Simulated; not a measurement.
# Sr2NI, r2SCAN: a self-consistent calculation at fixed positions

Program: an electronic-structure code (development build), plane waves with its own PAW datasets. The cell is a known structure type with other elements put in, then strained and with its atoms displaced. It was generated, and needn't be a real material.

## Input

Lengths are in Å, energies in eV and positions fractional. Keys for the starting density, mixing and convergence are left out.

```yaml
crystal:
  lattice:
    - [4.08905, -0.040979, -0.032089]
    - [-2.080013, 3.601294, 0.00976]
    - [-0.035742, -2.400633, 7.619806]
  atoms:
    - { symbol: Sr, position: [0.259929, 0.505191, 0.679122] }
    - { symbol: Sr, position: [0.765956, 0.563438, 0.335846] }
    - { symbol: "N", position: [0.472499, 0.00147, 0.501394] }
    - { symbol: I, position: [0.987407, 0.003613, 0.006059] }
kpoints:
  mp_grid: { grid: [5, 5, 3], shift: [0.0, 0.0, 0.5] }
magnetization:
  spin_polarized: false
scf:
  occupations: { method: fermi_dirac }
  lower_state_search: "off"
hamiltonian:
  pseudopotentials: { kind: paw }
  xc: r2scan
basis:
  ecutwfc: 500
```

## Result

- Free energy: -15028.1747 eV per cell, -3757.0437 eV per atom (its zero depends on the PAW datasets)
- Energy extrapolated to zero smearing: -15028.1747 eV per cell
- Valence electrons: 42
- k-points at the start of the run: 38
- Spin: not polarised

Electrons near each atom are the smooth valence density's integral over a sphere (radii in Å: Sr 1.40, N 1.02, I 1.40). The spheres may overlap, only waves up to 11 Å⁻¹ are summed, and the values aren't ionic charges.

| Atom | Electrons |
|---|---|
| Sr 1 | 8.06 |
| Sr 2 | 8.07 |
| N 3 | 4.64 |
| I 4 | 15.19 |

Long-wave Fourier components of the smooth valence density, as its integral over the cell times exp(-iG·r), in electrons:

| h k l | d, Å | Re | Im |
|---|---|---|---|
| 0 0 1 | 7.615 | 2.45 | -0.17 |
| 0 0 2 | 3.807 | 9.91 | -0.38 |
| 1 -1 0 | 3.544 | 9.22 | 0.66 |
| 0 1 -1 | 3.539 | 10.7 | -0.39 |
| 1 0 0 | 3.471 | 7.52 | 0.18 |
| 0 1 0 | 3.413 | 4.98 | 1.96 |
| 1 -1 1 | 3.406 | 5.07 | 0.52 |
| 1 0 -1 | 3.379 | 5.56 | 2.34 |
| 1 -1 -1 | 3.050 | 21.2 | 3.49 |
| 0 1 -2 | 3.039 | 20.4 | -0.20 |
| 1 0 1 | 2.976 | 21.5 | -0.01 |
| 0 1 1 | 2.813 | 11.4 | -1.90 |
| 1 0 -2 | 2.809 | 13.3 | 0.95 |
| 1 -1 2 | 2.802 | 12.5 | -0.03 |

This state isn't known to be the ground state.
